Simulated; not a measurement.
# HgAs2K4Sb, a composed functional: a self-consistent calculation at fixed positions

Program: an electronic-structure code (development build), plane waves with its own PAW datasets. The cell is a crystal's, with a point defect. It was generated, and needn't be a real material.

## Input

Lengths are in Å, energies in eV and positions fractional. Keys for the starting density, mixing and convergence are left out.

```yaml
crystal:
  lattice:
    - [2.952276, 5.055548, 0.163489]
    - [-3.206515, 5.202333, -0.043265]
    - [-2.790559, 1.894229, 9.198463]
  atoms:
    - { symbol: Hg, position: [0.990769, 0.003691, 1.8e-05] }
    - { symbol: As, position: [0.095557, 0.822031, 0.262946] }
    - { symbol: As, position: [0.900222, 0.183921, 0.725617] }
    - { symbol: K, position: [0.402421, 0.217338, 0.164121] }
    - { symbol: K, position: [0.612056, 0.767002, 0.83903] }
    - { symbol: K, position: [0.207975, 0.576302, 0.618502] }
    - { symbol: K, position: [0.787558, 0.407479, 0.375782] }
    - { symbol: Sb, position: [0.556192, 0.927979, 0.521116] }
kpoints:
  mp_grid: { grid: [4, 4, 2], shift: [0.5, 0.0, 0.0] }
magnetization:
  spin_polarized: false
scf:
  occupations: { method: cold, width: 0.0372 }
  lower_state_search: "off"
hamiltonian:
  pseudopotentials: { kind: paw }
  xc: { exchange: r2scan, correlation: pbesol }
basis:
  ecutwfc: 500
```

## Result

- Free energy: -36275.7355 eV per cell, -4534.4669 eV per atom (its zero depends on the PAW datasets)
- Energy extrapolated to zero smearing: -36275.7361 eV per cell
- Valence electrons: 101
- k-points at the start of the run: 16
- Spin: not polarised

Electrons near each atom are the smooth valence density's integral over a sphere (radii in Å: Hg 1.40, As 1.40, K 1.40, Sb 1.40). The spheres may overlap, only waves up to 11 Å⁻¹ are summed, and the values aren't ionic charges.

| Atom | Electrons |
|---|---|
| Hg 1 | 18.69 |
| As 2 | 13.96 |
| As 3 | 13.88 |
| K 4 | 7.83 |
| K 5 | 7.88 |
| K 6 | 7.84 |
| K 7 | 7.83 |
| Sb 8 | 13.03 |

Long-wave Fourier components of the smooth valence density, as its integral over the cell times exp(-iG·r), in electrons:

| h k l | d, Å | Re | Im |
|---|---|---|---|
| 0 0 1 | 9.263 | -1.94 | 1.44 |
| 0 1 1 | 5.243 | 20.6 | -4.08 |
| 1 0 0 | 5.136 | 18.9 | 6.06 |
| 0 1 0 | 5.106 | 29.0 | 4.29 |
| 1 1 0 | 5.015 | 20.6 | -0.53 |
| 1 1 1 | 4.848 | 29.7 | -0.54 |
| 1 0 -1 | 4.724 | 30.2 | -1.90 |
| 0 0 2 | 4.632 | -2.55 | -4.72 |
| 1 0 1 | 4.291 | 3.66 | -4.33 |
| 0 1 2 | 4.162 | 5.36 | 1.09 |
| 1 1 -1 | 4.073 | 5.42 | 3.79 |
| 0 1 -1 | 3.964 | 7.11 | -4.02 |
| 1 1 2 | 3.817 | 5.30 | 1.77 |
| 1 0 -2 | 3.651 | 5.20 | 2.49 |

This state isn't known to be the ground state.
